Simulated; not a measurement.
# W4Zr2, PBE: a self-consistent calculation at fixed positions

Program: an electronic-structure code (development build), plane waves with its own PAW datasets. The cell is a slab in vacuum. It was generated, and needn't be a real material.

## Input

Lengths are in Å, energies in eV and positions fractional. Keys for the starting density, mixing and convergence are left out.

```yaml
crystal:
  lattice:
    - [5.204779, 0.0, 0.0]
    - [-2.590034, -4.487635, 0.0]
    - [0.0, 0.0, 11.415604]
  atoms:
    - { symbol: W, position: [0.695935, 0.83748, 0.079765] }
    - { symbol: W, position: [0.876287, 0.15576, 0.257385] }
    - { symbol: W, position: [0.183914, 0.308062, 0.069421] }
    - { symbol: W, position: [0.674069, 0.307101, 0.070595] }
    - { symbol: Zr, position: [0.193835, 0.818058, 0.214267] }
    - { symbol: Zr, position: [0.51919, 0.479114, 0.302358] }
kpoints:
  mp_grid: { grid: [4, 4, 1], shift: [0.5, 0.5, 0.0] }
magnetization:
  spin_polarized: false
scf:
  occupations: { method: fermi_dirac }
  lower_state_search: "off"
hamiltonian:
  pseudopotentials: { kind: paw }
  xc: pbe
basis:
  ecutwfc: 420
```

## Result

- Free energy: -49898.2308 eV per cell, -8316.3718 eV per atom (its zero depends on the PAW datasets)
- Energy extrapolated to zero smearing: -49898.0823 eV per cell
- Valence electrons: 80
- k-points at the start of the run: 8
- Spin: not polarised

Electrons near each atom are the smooth valence density's integral over a sphere (radii in Å: W 1.40, Zr 1.40). The spheres may overlap, only waves up to 11 Å⁻¹ are summed, and the values aren't ionic charges.

| Atom | Electrons |
|---|---|
| W 1 | 12.85 |
| W 2 | 12.63 |
| W 3 | 12.76 |
| W 4 | 12.72 |
| Zr 5 | 10.09 |
| Zr 6 | 10.06 |

Long-wave Fourier components of the smooth valence density, as its integral over the cell times exp(-iG·r), in electrons:

| h k l | d, Å | Re | Im |
|---|---|---|---|
| 0 0 1 | 11.416 | 34.1 | -52.8 |
| 0 0 2 | 5.708 | -7.16 | -25.0 |
| 1 0 0 | 4.508 | -2.01 | 9.69 |
| 1 -1 0 | 4.497 | 7.07 | 9.68 |
| 0 1 0 | 4.488 | -0.80 | -12.4 |
| 1 0 1 | 4.193 | 4.25 | 5.28 |
| 1 0 -1 | 4.193 | -5.48 | 5.90 |
| 1 -1 1 | 4.184 | 7.97 | 2.13 |
| 1 -1 -1 | 4.184 | -3.54 | 8.42 |
| 0 1 1 | 4.176 | -4.67 | -7.64 |
| 0 1 -1 | 4.176 | 7.09 | -6.25 |
| 0 0 3 | 3.805 | 7.53 | -7.77 |
| 1 0 2 | 3.538 | -1.50 | 1.49 |
| 1 0 -2 | 3.538 | -7.39 | 5.06 |

This state isn't known to be the ground state.
